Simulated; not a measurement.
# I2Zn2O8H2, r2SCAN: a self-consistent calculation at fixed positions

Program: an electronic-structure code (development build), plane waves with its own PAW datasets. The cell is a crystal's, with a point defect. It was generated, and needn't be a real material.

## Input

Lengths are in Å, energies in eV and positions fractional. Keys for the starting density, mixing and convergence are left out.

```yaml
crystal:
  lattice:
    - [4.667151, -0.001831, 0.003852]
    - [2.335775, -5.604743, 0.008517]
    - [-0.003118, 0.007424, -6.31514]
  atoms:
    - { symbol: I, position: [0.765597, 0.388015, 0.646182] }
    - { symbol: I, position: [0.15951, 0.609199, 0.143039] }
    - { symbol: Zn, position: [0.462774, 0.002252, 0.90064] }
    - { symbol: O, position: [0.452165, 0.011677, 0.40203] }
    - { symbol: O, position: [0.69524, 0.111579, 0.641956] }
    - { symbol: O, position: [0.822265, 0.880018, 0.145509] }
    - { symbol: O, position: [0.039596, 0.312613, 0.438748] }
    - { symbol: O, position: [0.348032, 0.694666, 0.923299] }
    - { symbol: O, position: [0.573769, 0.31547, 0.428601] }
    - { symbol: Zn, position: [0.889737, 0.677219, 0.919716] }
    - { symbol: O, position: [0.212473, 0.174409, 0.154244] }
    - { symbol: O, position: [0.382658, 0.828053, 0.643818] }
    - { symbol: H, position: [0.021732, 0.338401, 0.137685] }
    - { symbol: H, position: [0.347993, 0.674716, 0.641296] }
kpoints:
  mp_grid: { grid: [4, 3, 3], shift: [0.0, 0.5, 0.0] }
magnetization:
  spin_polarized: false
scf:
  occupations: { method: gaussian, width: 0.0111 }
  lower_state_search: "off"
hamiltonian:
  pseudopotentials: { kind: paw }
  xc: r2scan
basis:
  ecutwfc: 500
```

## Result

- Free energy: -26249.9469 eV per cell, -1874.9962 eV per atom (its zero depends on the PAW datasets)
- Energy extrapolated to zero smearing: -26249.9467 eV per cell
- Valence electrons: 108
- k-points at the start of the run: 19
- Spin: not polarised

Electrons near each atom are the smooth valence density's integral over a sphere (radii in Å: I 1.40, Zn 1.40, O 0.95, H 0.66). The spheres may overlap, only waves up to 11 Å⁻¹ are summed, and the values aren't ionic charges.

| Atom | Electrons |
|---|---|
| I 1 | 16.43 |
| I 2 | 16.57 |
| Zn 3 | 11.53 |
| O 4 | 5.22 |
| O 5 | 5.68 |
| O 6 | 5.85 |
| O 7 | 5.75 |
| O 8 | 5.83 |
| O 9 | 5.74 |
| Zn 10 | 13.26 |
| O 11 | 5.70 |
| O 12 | 5.73 |
| H 13 | 0.92 |
| H 14 | 1.00 |

Long-wave Fourier components of the smooth valence density, as its integral over the cell times exp(-iG·r), in electrons:

| h k l | d, Å | Re | Im |
|---|---|---|---|
| 0 0 1 | 6.315 | 8.09 | 6.09 |
| 0 1 0 | 5.604 | -3.73 | 3.98 |
| 1 1 0 | 4.310 | -11.1 | 1.45 |
| 1 0 0 | 4.307 | -3.13 | 1.47 |
| 0 1 -1 | 4.196 | 2.31 | 27.1 |
| 0 1 1 | 4.187 | 0.54 | 30.1 |
| 1 1 -1 | 3.563 | -32.1 | 9.36 |
| 1 0 -1 | 3.559 | 26.3 | -1.36 |
| 1 0 1 | 3.558 | -8.77 | -24.7 |
| 1 1 1 | 3.556 | 0.54 | 21.9 |
| 0 0 2 | 3.158 | 7.52 | -8.47 |
| 1 2 0 | 2.918 | -29.5 | -5.14 |
| 1 -1 0 | 2.916 | -29.4 | -6.45 |
| 0 2 0 | 2.802 | -2.60 | -3.48 |

This state isn't known to be the ground state.
